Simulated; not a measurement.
# YB2Co3, a composed functional: a self-consistent calculation at fixed positions

Program: an electronic-structure code (development build), plane waves with its own PAW datasets. The cell is a known structure type with other elements put in, then strained and with its atoms displaced. It was generated, and needn't be a real material.

## Input

Lengths are in Å, energies in eV and positions fractional. Keys for the starting density, mixing and convergence are left out.

```yaml
crystal:
  lattice:
    - [5.047996, 0.00023, 0.001162]
    - [-2.523799, 4.370996, -0.001146]
    - [0.000696, -0.000391, 3.024082]
  atoms:
    - { symbol: "Y", position: [0.015946, 0.989954, 0.01777], spin: 0.0 }
    - { symbol: B, position: [0.331347, 0.668037, 0.05242], spin: 0.0 }
    - { symbol: B, position: [0.681014, 0.320727, 0.966576], spin: 0.0 }
    - { symbol: Co, position: [0.511941, 0.010847, 0.486362], spin: 3.0 }
    - { symbol: Co, position: [0.518437, 0.534299, 0.454552], spin: -3.0 }
    - { symbol: Co, position: [0.985176, 0.472146, 0.439263], spin: 3.0 }
kpoints:
  mp_grid: { grid: [4, 4, 6], shift: [0, 0, 0] }
magnetization:
  spin_polarized: true
scf:
  occupations: { method: fermi_dirac, width: 0.1324 }
hamiltonian:
  pseudopotentials: { kind: paw }
  xc: { preset: r2scan0, exx: 0.069 }
basis:
  ecutwfc: 500
```

## Result

- Free energy: -19566.0691 eV per cell, -3261.0115 eV per atom (its zero depends on the PAW datasets)
- Energy extrapolated to zero smearing: -19566.0208 eV per cell
- Valence electrons: 68
- k-points at the start of the run: 52
- Spin: collinear
- Total spin moment of the cell: about -0.4 μB

Electrons near each atom are the smooth valence density's integral over a sphere (radii in Å: Y 1.40, B 1.15, Co 1.39). The spheres may overlap, only waves up to 11 Å⁻¹ are summed, and the values aren't ionic charges. The spin moments are the program's own, from other spheres that don't overlap.

| Atom | Electrons | Spin moment, μB |
|---|---|---|
| Y 1 | 9.04 | 0.06 |
| B 2 | 3.22 | 0.03 |
| B 3 | 3.06 | 0.01 |
| Co 4 | 17.44 | 0.91 |
| Co 5 | 17.30 | -0.82 |
| Co 6 | 17.49 | -0.75 |

Long-wave Fourier components of the smooth valence density, as its integral over the cell times exp(-iG·r), in electrons:

| h k l | d, Å | Re | Im |
|---|---|---|---|
| 1 0 0 | 4.372 | -9.04 | 3.50 |
| 1 -1 0 | 4.371 | -9.71 | 1.74 |
| 0 1 0 | 4.371 | -8.60 | -0.01 |
| 0 0 1 | 3.024 | -28.6 | -10.3 |
| 2 -1 0 | 2.524 | -5.61 | -2.22 |
| 1 1 0 | 2.524 | -5.48 | -5.26 |
| 1 -2 0 | 2.524 | -5.31 | -8.35 |
| 1 -1 1 | 2.488 | 15.0 | -1.04 |
| 1 0 1 | 2.487 | 15.1 | -3.88 |
| 0 1 -1 | 2.487 | 12.5 | -5.52 |
| 1 0 -1 | 2.487 | 14.5 | -2.99 |
| 0 1 1 | 2.487 | 13.3 | 6.45 |
| 1 -1 -1 | 2.486 | 12.8 | -4.25 |
| 2 0 0 | 2.186 | 32.7 | -2.53 |

This state isn't known to be the ground state.
